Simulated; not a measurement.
# Si6Sc10, a composed functional: a self-consistent calculation at fixed positions

Program: an electronic-structure code (development build), plane waves with its own PAW datasets. The cell is a known structure type with other elements put in, at an estimated volume, with no exact symmetry. It was generated, and needn't be a real material.

## Input

Lengths are in Å, energies in eV and positions fractional. Keys for the starting density, mixing and convergence are left out.

```yaml
crystal:
  lattice:
    - [-0.06146071, 6.5565635, 0.04818867]
    - [6.74195902, -0.06146071, -0.02784375]
    - [3.36543166, 3.20396901, -6.14903413]
  atoms:
    - { symbol: Si, position: [0.256577, 0.262737, 0.500028] }
    - { symbol: Si, position: [0.758633, 0.735509, 0.501018] }
    - { symbol: Sc, position: [0.817186, 0.324869, 0.685594] }
    - { symbol: Sc, position: [0.307584, 0.480087, 0.696361] }
    - { symbol: Sc, position: [0.465782, 0.981266, 0.706055] }
    - { symbol: Sc, position: [0.972616, 0.817231, 0.701504] }
    - { symbol: Sc, position: [0.678278, 0.518996, 0.29628] }
    - { symbol: Sc, position: [0.191702, 0.692827, 0.301855] }
    - { symbol: Sc, position: [0.020705, 0.182601, 0.30367] }
    - { symbol: Sc, position: [0.508026, 0.002445, 0.309656] }
    - { symbol: Sc, position: [0.008324, 0.012928, 0.976457] }
    - { symbol: Sc, position: [0.512424, 0.507605, 0.992621] }
    - { symbol: Si, position: [0.873577, 0.368039, 0.005078] }
    - { symbol: Si, position: [0.372218, 0.129768, 0.004684] }
    - { symbol: Si, position: [0.132445, 0.613552, 0.001646] }
    - { symbol: Si, position: [0.621225, 0.879628, 0.000728] }
kpoints:
  mp_grid: { grid: [3, 3, 3], shift: [0.5, 0.5, 0.5] }
magnetization:
  spin_polarized: false
scf:
  occupations: { method: fermi_dirac }
  lower_state_search: "off"
hamiltonian:
  pseudopotentials: { kind: paw }
  xc: { exchange: rpw86, correlation: lyp }
basis:
  ecutwfc: 420
```

## Result

- Free energy: -25463.1426 eV per cell, -1591.4464 eV per atom (its zero depends on the PAW datasets)
- Energy extrapolated to zero smearing: -25462.8357 eV per cell
- Valence electrons: 134
- k-points at the start of the run: 14
- Spin: not polarised

Electrons near each atom are the smooth valence density's integral over a sphere (radii in Å: Si 1.40, Sc 1.40). The spheres may overlap, only waves up to 11 Å⁻¹ are summed, and the values aren't ionic charges.

| Atom | Electrons |
|---|---|
| Si 1 | 3.67 |
| Si 2 | 3.62 |
| Sc 3 | 9.80 |
| Sc 4 | 9.83 |
| Sc 5 | 9.80 |
| Sc 6 | 9.80 |
| Sc 7 | 9.81 |
| Sc 8 | 9.83 |
| Sc 9 | 9.79 |
| Sc 10 | 9.78 |
| Sc 11 | 9.88 |
| Sc 12 | 9.91 |
| Si 13 | 3.85 |
| Si 14 | 3.85 |
| Si 15 | 3.83 |
| Si 16 | 3.88 |

Long-wave Fourier components of the smooth valence density, as its integral over the cell times exp(-iG·r), in electrons:

| h k l | d, Å | Re | Im |
|---|---|---|---|
| 0 0 1 | 6.159 | 0.35 | 1.61 |
| 0 1 1 | 5.933 | 1.17 | 0.45 |
| 0 1 0 | 5.893 | -0.40 | 0.65 |
| 1 0 0 | 5.821 | -0.28 | -1.60 |
| 1 0 1 | 5.753 | -0.58 | 2.27 |
| 1 -1 0 | 4.743 | 0.76 | -0.35 |
| 1 1 1 | 4.657 | -1.29 | -1.58 |
| 1 -1 -1 | 3.787 | 11.9 | -1.15 |
| 1 -1 1 | 3.729 | 13.5 | 1.45 |
| 1 1 0 | 3.723 | 11.5 | -4.33 |
| 1 1 2 | 3.706 | 12.8 | 2.18 |
| 0 1 2 | 3.519 | -2.30 | 1.86 |
| 1 0 -1 | 3.502 | -0.30 | -1.30 |
| 0 1 -1 | 3.494 | -0.31 | -0.45 |

This state isn't known to be the ground state.
